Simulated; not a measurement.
# O6Sr2Hf2, PBE: a self-consistent calculation at fixed positions

Program: an electronic-structure code (development build), plane waves with its own PAW datasets. The cell is a slab in vacuum. It was generated, and needn't be a real material.

## Input

Lengths are in Å, energies in eV and positions fractional. Keys for the starting density, mixing and convergence are left out.

```yaml
crystal:
  lattice:
    - [4.249543, 0.0, 0.0]
    - [-0.033519, 4.257009, 0.0]
    - [0.0, 0.0, 20.615568]
  atoms:
    - { symbol: O, position: [0.039197, 0.502382, 0.043446] }
    - { symbol: O, position: [0.045778, 0.473022, 0.256222] }
    - { symbol: O, position: [0.024501, 0.971836, 0.156035] }
    - { symbol: O, position: [0.096907, 0.004479, 0.355555] }
    - { symbol: O, position: [0.498729, 0.013748, 0.052477] }
    - { symbol: O, position: [0.517987, 0.997647, 0.263878] }
    - { symbol: Sr, position: [0.524884, 0.482073, 0.152667] }
    - { symbol: Sr, position: [0.487214, 0.556452, 0.364898] }
    - { symbol: Hf, position: [0.976368, 0.034621, 0.054708] }
    - { symbol: Hf, position: [0.023501, 0.017243, 0.255616] }
kpoints:
  mp_grid: { grid: [4, 4, 1], shift: [0.5, 0.0, 0.0] }
magnetization:
  spin_polarized: false
scf:
  occupations: { method: fermi_dirac, width: 0.019 }
  lower_state_search: "off"
hamiltonian:
  pseudopotentials: { kind: paw }
  xc: pbe
basis:
  ecutwfc: 420
```

## Result

- Free energy: -41949.7921 eV per cell, -4194.9792 eV per atom (its zero depends on the PAW datasets)
- Energy extrapolated to zero smearing: -41949.7921 eV per cell
- Valence electrons: 108
- k-points at the start of the run: 8
- Spin: not polarised

Electrons near each atom are the smooth valence density's integral over a sphere (radii in Å: O 0.95, Sr 1.40, Hf 1.40). The spheres may overlap, only waves up to 11 Å⁻¹ are summed, and the values aren't ionic charges.

| Atom | Electrons |
|---|---|
| O 1 | 5.64 |
| O 2 | 5.72 |
| O 3 | 5.70 |
| O 4 | 5.60 |
| O 5 | 5.67 |
| O 6 | 5.68 |
| Sr 7 | 7.93 |
| Sr 8 | 7.93 |
| Hf 9 | 24.12 |
| Hf 10 | 24.43 |

Long-wave Fourier components of the smooth valence density, as its integral over the cell times exp(-iG·r), in electrons:

| h k l | d, Å | Re | Im |
|---|---|---|---|
| 0 0 1 | 20.616 | 32.8 | -74.9 |
| 0 0 2 | 10.308 | -15.6 | -18.4 |
| 0 0 3 | 6.872 | 22.7 | -4.73 |
| 0 0 4 | 5.154 | 19.3 | -34.0 |
| 0 1 0 | 4.257 | 39.0 | -5.63 |
| 1 0 0 | 4.249 | 37.4 | -5.74 |
| 0 1 1 | 4.169 | 14.3 | -32.2 |
| 0 1 -1 | 4.169 | 20.2 | 20.9 |
| 1 0 1 | 4.162 | 13.0 | -20.6 |
| 1 0 -1 | 4.162 | 24.9 | 28.7 |
| 0 0 5 | 4.123 | -3.87 | -38.5 |
| 0 1 2 | 3.935 | -10.2 | -11.5 |
| 0 1 -2 | 3.935 | -1.20 | 9.45 |
| 1 0 2 | 3.929 | 0.59 | -6.19 |

This state isn't known to be the ground state.
